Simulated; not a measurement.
# SiCaO3Li2, a composed functional: a self-consistent calculation at fixed positions

Program: an electronic-structure code (development build), plane waves with its own PAW datasets. The cell is a crystal's, with a point defect. It was generated, and needn't be a real material.

## Input

Lengths are in Å, energies in eV and positions fractional. Keys for the starting density, mixing and convergence are left out.

```yaml
crystal:
  lattice:
    - [-2.549254, 2.546039, 3.27627]
    - [2.545266, -2.538633, 3.267404]
    - [2.525074, 2.514453, -3.270507]
  atoms:
    - { symbol: Si, position: [0.010201, 0.002825, 0.024357] }
    - { symbol: Ca, position: [0.493078, 0.486962, 0.989065] }
    - { symbol: O, position: [0.336902, 0.320775, 0.38875] }
    - { symbol: O, position: [0.948929, 0.972351, 0.623944] }
    - { symbol: O, position: [0.050397, 0.685908, 0.007259] }
    - { symbol: Li, position: [0.752234, 0.229621, 0.506739] }
    - { symbol: Li, position: [0.27346, 0.749549, 0.509433] }
kpoints:
  mp_grid: { grid: [5, 5, 5], shift: [0.0, 0.5, 0.0] }
magnetization:
  spin_polarized: false
scf:
  occupations: { method: fermi_dirac, width: 0.0145 }
  lower_state_search: "off"
hamiltonian:
  pseudopotentials: { kind: paw }
  xc: { exchange: { b88: 0.4, rpbe: 0.6 }, correlation: lda }
total_charge: 1
basis:
  ecutwfc: 420
```

## Result

- Free energy: -4656.5169 eV per cell, -665.2167 eV per atom (its zero depends on the PAW datasets)
- Energy extrapolated to zero smearing: -4656.5160 eV per cell
- Valence electrons: 37
- k-points at the start of the run: 63
- Spin: not polarised

Electrons near each atom are the smooth valence density's integral over a sphere (radii in Å: Si 1.40, Ca 1.40, O 0.95, Li 1.40). The spheres may overlap, only waves up to 11 Å⁻¹ are summed, and the values aren't ionic charges.

| Atom | Electrons |
|---|---|
| Si 1 | 6.26 |
| Ca 2 | 8.37 |
| O 3 | 5.86 |
| O 4 | 5.75 |
| O 5 | 5.89 |
| Li 6 | 3.59 |
| Li 7 | 3.06 |

Long-wave Fourier components of the smooth valence density, as its integral over the cell times exp(-iG·r), in electrons:

| h k l | d, Å | Re | Im |
|---|---|---|---|
| 1 0 -1 | 4.010 | 2.85 | -4.08 |
| 1 0 0 | 4.007 | 1.93 | -4.80 |
| 0 1 0 | 4.005 | -3.96 | 0.42 |
| 0 1 -1 | 3.999 | -5.92 | 2.78 |
| 1 -1 0 | 3.599 | 10.6 | -3.23 |
| 0 0 1 | 3.565 | 1.32 | 0.49 |
| 1 1 -1 | 3.272 | 0.64 | -4.28 |
| 1 -1 -1 | 2.535 | 0.97 | -4.23 |
| 1 -1 1 | 2.530 | -0.70 | -3.42 |
| 2 0 -1 | 2.424 | 10.2 | -10.1 |
| 0 2 -1 | 2.418 | 4.08 | -9.19 |
| 1 1 0 | 2.411 | 9.22 | 9.51 |
| 1 1 -2 | 2.409 | 8.68 | 10.3 |
| 2 -1 -1 | 2.151 | -4.68 | -4.02 |

This state isn't known to be the ground state.
